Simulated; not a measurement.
# B2Fe2Ho, PBE: a self-consistent calculation at fixed positions

Program: an electronic-structure code (development build), plane waves with its own PAW datasets. The cell is strained, with displaced atoms. It was generated, and needn't be a real material.

## Input

Lengths are in Å, energies in eV and positions fractional. Keys for the starting density, mixing and convergence are left out.

```yaml
crystal:
  lattice:
    - [0.012916, 3.404054, -0.056449]
    - [3.553071, 0.012916, 0.020349]
    - [1.755804, 1.783908, -4.549774]
  atoms:
    - { symbol: B, position: [0.384962, 0.396075, 0.229256] }
    - { symbol: B, position: [0.614629, 0.684782, 0.747343] }
    - { symbol: Fe, position: [0.763185, 0.231927, 0.520398] }
    - { symbol: Fe, position: [0.191951, 0.748471, 0.511488] }
    - { symbol: Ho, position: [0.061791, 0.996395, 0.974702] }
kpoints:
  mp_grid: { grid: [6, 5, 4], shift: [0.5, 0.5, 0.5] }
magnetization:
  spin_polarized: false
scf:
  occupations: { method: fermi_dirac }
  lower_state_search: "off"
hamiltonian:
  pseudopotentials: { kind: paw }
  xc: pbe
basis:
  ecutwfc: 420
```

## Result

- Free energy: -20590.1678 eV per cell, -4118.0336 eV per atom (its zero depends on the PAW datasets)
- Energy extrapolated to zero smearing: -20589.8268 eV per cell
- Valence electrons: 59
- k-points at the start of the run: 60
- Spin: not polarised

Electrons near each atom are the smooth valence density's integral over a sphere (radii in Å: B 1.15, Fe 1.40, Ho 1.40). The spheres may overlap, only waves up to 11 Å⁻¹ are summed, and the values aren't ionic charges.

| Atom | Electrons |
|---|---|
| B 1 | 2.86 |
| B 2 | 3.35 |
| Fe 3 | 16.68 |
| Fe 4 | 16.62 |
| Ho 5 | 19.33 |

Long-wave Fourier components of the smooth valence density, as its integral over the cell times exp(-iG·r), in electrons:

| h k l | d, Å | Re | Im |
|---|---|---|---|
| 0 0 1 | 4.530 | -10.3 | 5.47 |
| 0 1 0 | 3.321 | 13.9 | 0.97 |
| 0 1 1 | 3.294 | 11.0 | 3.13 |
| 1 0 1 | 3.221 | 5.73 | -3.70 |
| 1 0 0 | 3.151 | 16.0 | -4.59 |
| 1 1 1 | 2.467 | -6.36 | -4.80 |
| 1 -1 0 | 2.448 | -6.84 | -5.62 |
| 0 1 -1 | 2.315 | 10.5 | -2.14 |
| 1 0 2 | 2.297 | 17.2 | -0.95 |
| 0 1 2 | 2.288 | 11.0 | 3.47 |
| 0 0 2 | 2.265 | 26.9 | -0.64 |
| 1 0 -1 | 2.222 | 6.38 | -6.38 |
| 1 -1 1 | 2.183 | 27.1 | -2.98 |
| 1 1 2 | 2.181 | 28.2 | -0.41 |

This state isn't known to be the ground state.
